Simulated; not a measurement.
# Cs2Se4Hg, r2SCAN: a self-consistent calculation at fixed positions

Program: an electronic-structure code (development build), plane waves with its own PAW datasets. The cell is a known structure type with other elements put in, at an estimated volume. It was generated, and needn't be a real material.

## Input

Lengths are in Å, energies in eV and positions fractional. Keys for the starting density, mixing and convergence are left out.

```yaml
crystal:
  lattice:
    - [0.0, 6.060846, 0.0]
    - [6.060846, 0.0, 0.0]
    - [3.030423, 3.030423, -6.06242]
  atoms:
    - { symbol: Cs, position: [0.5, 0.5, 0.0] }
    - { symbol: Cs, position: [0.25, 0.75, 0.5] }
    - { symbol: Se, position: [0.876, 0.3123, 0.7792] }
    - { symbol: Se, position: [0.6877, 0.6552, 0.2208] }
    - { symbol: Se, position: [0.3448, 0.9085, 0.7792] }
    - { symbol: Se, position: [0.0915, 0.124, 0.2208] }
    - { symbol: Hg, position: [0.75, 0.25, 0.5] }
kpoints:
  mp_grid: { grid: [4, 4, 3], shift: [0.5, 0.5, 0.0] }
magnetization:
  spin_polarized: false
scf:
  occupations: { method: fermi_dirac, width: 0.0307 }
  lower_state_search: "off"
hamiltonian:
  pseudopotentials: { kind: paw }
  xc: r2scan
basis:
  ecutwfc: 500
```

## Result

- Free energy: -47108.0600 eV per cell, -6729.7229 eV per atom (its zero depends on the PAW datasets)
- Energy extrapolated to zero smearing: -47108.0472 eV per cell
- Valence electrons: 102
- k-points at the start of the run: 24
- Spin: not polarised

Electrons near each atom are the smooth valence density's integral over a sphere (radii in Å: Cs 1.40, Se 1.40, Hg 1.40). The spheres may overlap, only waves up to 11 Å⁻¹ are summed, and the values aren't ionic charges.

| Atom | Electrons |
|---|---|
| Cs 1 | 6.84 |
| Cs 2 | 6.82 |
| Se 3 | 14.94 |
| Se 4 | 14.94 |
| Se 5 | 14.94 |
| Se 6 | 14.94 |
| Hg 7 | 18.64 |

Long-wave Fourier components of the smooth valence density, as its integral over the cell times exp(-iG·r), in electrons:

| h k l | d, Å | Re | Im |
|---|---|---|---|
| 0 0 1 | 6.062 | -7.00 | 0.00 |
| 0 1 0 | 5.421 | 2.45 | -14.4 |
| 0 1 1 | 5.421 | 2.45 | 14.4 |
| 1 0 0 | 5.421 | 2.45 | 14.4 |
| 1 0 1 | 5.421 | 2.45 | -14.4 |
| 1 1 1 | 4.286 | -14.1 | 0.00 |
| 1 -1 0 | 4.286 | -14.1 | 0.00 |
| 1 1 0 | 3.499 | 22.0 | -44.6 |
| 1 1 2 | 3.499 | 22.0 | 44.6 |
| 1 -1 1 | 3.499 | 22.0 | -44.6 |
| 1 -1 -1 | 3.499 | 22.0 | 44.6 |
| 0 1 2 | 3.363 | -8.11 | -5.83 |
| 0 1 -1 | 3.363 | -8.10 | 5.83 |
| 1 0 2 | 3.363 | -8.11 | 5.83 |

This state isn't known to be the ground state.
